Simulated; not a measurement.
# SbAgCs2Zn6, a composed functional: a self-consistent calculation at fixed positions

Program: an electronic-structure code (development build), plane waves with its own PAW datasets. The cell is a known structure type with other elements put in, at an estimated volume. It was generated, and needn't be a real material.

## Input

Lengths are in Å, energies in eV and positions fractional. Keys for the starting density, mixing and convergence are left out.

```yaml
crystal:
  lattice:
    - [0.0, 4.883579, 4.883579]
    - [4.883579, 0.0, 4.883579]
    - [4.883579, 4.883579, 0.0]
  atoms:
    - { symbol: Sb, position: [0.0, 0.0, 0.0] }
    - { symbol: Ag, position: [0.5, 0.5, 0.5] }
    - { symbol: Cs, position: [0.25, 0.25, 0.25] }
    - { symbol: Cs, position: [0.75, 0.75, 0.75] }
    - { symbol: Zn, position: [0.25055, 0.74945, 0.25055] }
    - { symbol: Zn, position: [0.25055, 0.74945, 0.74945] }
    - { symbol: Zn, position: [0.74945, 0.25055, 0.74945] }
    - { symbol: Zn, position: [0.74945, 0.25055, 0.25055] }
    - { symbol: Zn, position: [0.25055, 0.25055, 0.74945] }
    - { symbol: Zn, position: [0.74945, 0.74945, 0.25055] }
kpoints:
  mp_grid: { grid: [3, 3, 3], shift: [0.0, 0.0, 0.0] }
magnetization:
  spin_polarized: false
scf:
  occupations: { method: fermi_dirac }
  lower_state_search: "off"
hamiltonian:
  pseudopotentials: { kind: paw }
  xc: { exchange: r2scan, correlation: pbe }
basis:
  ecutwfc: 500
```

## Result

- Free energy: -45418.1096 eV per cell, -4541.8110 eV per atom (its zero depends on the PAW datasets)
- Energy extrapolated to zero smearing: -45418.0092 eV per cell
- Valence electrons: 124
- k-points at the start of the run: 4
- Spin: not polarised

Electrons near each atom are the smooth valence density's integral over a sphere (radii in Å: Sb 1.40, Ag 1.40, Cs 1.40, Zn 1.40). The spheres may overlap, only waves up to 11 Å⁻¹ are summed, and the values aren't ionic charges.

| Atom | Electrons |
|---|---|
| Sb 1 | 13.70 |
| Ag 2 | 18.54 |
| Cs 3 | 6.72 |
| Cs 4 | 6.72 |
| Zn 5 | 11.28 |
| Zn 6 | 11.28 |
| Zn 7 | 11.28 |
| Zn 8 | 11.28 |
| Zn 9 | 11.28 |
| Zn 10 | 11.28 |

Long-wave Fourier components of the smooth valence density, as its integral over the cell times exp(-iG·r), in electrons:

| h k l | d, Å | Re | Im |
|---|---|---|---|
| 0 0 1 | 5.639 | -4.47 | 0.00 |
| 0 1 0 | 5.639 | -4.47 | 0.00 |
| 1 0 0 | 5.639 | -4.47 | 0.00 |
| 1 1 1 | 5.639 | -4.47 | 0.00 |
| 0 1 1 | 4.884 | 37.3 | 0.00 |
| 1 0 1 | 4.884 | 37.3 | 0.00 |
| 1 1 0 | 4.884 | 37.3 | 0.00 |
| 0 1 -1 | 3.453 | 13.2 | 0.00 |
| 1 0 -1 | 3.453 | 13.2 | 0.00 |
| 1 1 2 | 3.453 | 13.2 | 0.00 |
| 1 2 1 | 3.453 | 13.2 | 0.00 |
| 1 -1 0 | 3.453 | 13.2 | 0.00 |
| 2 1 1 | 3.453 | 13.2 | 0.00 |
| 0 1 2 | 2.945 | -3.54 | 0.00 |

This state isn't known to be the ground state.
